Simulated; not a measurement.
# Ba3V2O8, r2SCAN +U: a self-consistent calculation at fixed positions

Program: an electronic-structure code (development build), plane waves with its own PAW datasets. The cell is strained, with displaced atoms. It was generated, and needn't be a real material.

## Input

Lengths are in Å, energies in eV and positions fractional. Keys for the starting density, mixing and convergence are left out.

```yaml
crystal:
  lattice:
    - [2.85573877, 1.54517415, 7.46330572]
    - [-2.88256469, 1.62171461, 7.45623241]
    - [0.05287303, -3.53831361, 7.54711949]
  atoms:
    - { symbol: Ba, position: [0.9864424, 0.97346978, 0.01896908] }
    - { symbol: Ba, position: [0.78977478, 0.80263632, 0.79055599] }
    - { symbol: Ba, position: [0.21216685, 0.19465909, 0.20062733] }
    - { symbol: V, position: [0.5695913, 0.58957828, 0.59942064] }
    - { symbol: V, position: [0.40186393, 0.4184462, 0.41032741] }
    - { symbol: O, position: [0.64713652, 0.66767338, 0.68354463] }
    - { symbol: O, position: [0.33835829, 0.32168299, 0.32915945] }
    - { symbol: O, position: [0.72609924, 0.21835992, 0.74670781] }
    - { symbol: O, position: [0.72855542, 0.72285524, 0.25007351] }
    - { symbol: O, position: [0.25720711, 0.71983994, 0.71034208] }
    - { symbol: O, position: [0.27269836, 0.75599167, 0.26574936] }
    - { symbol: O, position: [0.73068322, 0.27658463, 0.29267229] }
    - { symbol: O, position: [0.28631282, 0.26873012, 0.74116003] }
kpoints:
  mp_grid: { grid: [4, 4, 4], shift: [0.0, 0.5, 0.5] }
magnetization:
  spin_polarized: false
scf:
  occupations: { method: fermi_dirac }
  lower_state_search: "off"
hamiltonian:
  pseudopotentials: { kind: paw }
  xc: r2scan
  hubbard:
    projectors: all-electron-ortho-atomic
    sites: [{ species: V, l: d, u_eff: 4.24 }]
basis:
  ecutwfc: 500
```

## Result

- Free energy: -28284.7688 eV per cell, -2175.7514 eV per atom (its zero depends on the PAW datasets)
- Energy extrapolated to zero smearing: -28284.7688 eV per cell
- Valence electrons: 104
- k-points at the start of the run: 32
- Spin: not polarised

Electrons near each atom are the smooth valence density's integral over a sphere (radii in Å: Ba 1.40, V 1.40, O 0.95). The spheres may overlap, only waves up to 11 Å⁻¹ are summed, and the values aren't ionic charges.

| Atom | Electrons |
|---|---|
| Ba 1 | 7.30 |
| Ba 2 | 7.32 |
| Ba 3 | 7.32 |
| V 4 | 14.92 |
| V 5 | 15.30 |
| O 6 | 5.63 |
| O 7 | 5.64 |
| O 8 | 5.69 |
| O 9 | 5.73 |
| O 10 | 5.97 |
| O 11 | 5.79 |
| O 12 | 5.85 |
| O 13 | 5.77 |

Eigenvalues of the Hubbard occupation matrices (for one spin):

- V 4 3d: 0.27 0.28 0.34 0.35 0.38
- V 5 3d: 0.28 0.28 0.35 0.35 0.37

Long-wave Fourier components of the smooth valence density, as the integral over the cell of the density times exp(-iG·r), in electrons:

| h k l | d, Å | Re | Im |
|---|---|---|---|
| 1 1 1 | 7.486 | -1.57 | 0.84 |
| 0 0 1 | 5.027 | -16.3 | 0.06 |
| 0 1 0 | 4.918 | -14.9 | 1.28 |
| 1 0 0 | 4.819 | -19.5 | -1.27 |
| 1 0 1 | 4.646 | 9.91 | 0.55 |
| 1 1 0 | 4.599 | 11.5 | 3.34 |
| 0 1 1 | 4.554 | 10.3 | 0.58 |
| 1 1 2 | 3.847 | -15.2 | 0.28 |
| 2 2 2 | 3.743 | -26.1 | -0.50 |
| 1 2 1 | 3.726 | -16.2 | 1.54 |
| 2 1 1 | 3.686 | -15.7 | -0.04 |
| 2 1 2 | 3.390 | 19.4 | 1.84 |
| 1 2 2 | 3.351 | 20.8 | 0.44 |
| 2 2 1 | 3.321 | 18.9 | 1.59 |

This state isn't known to be the ground state.
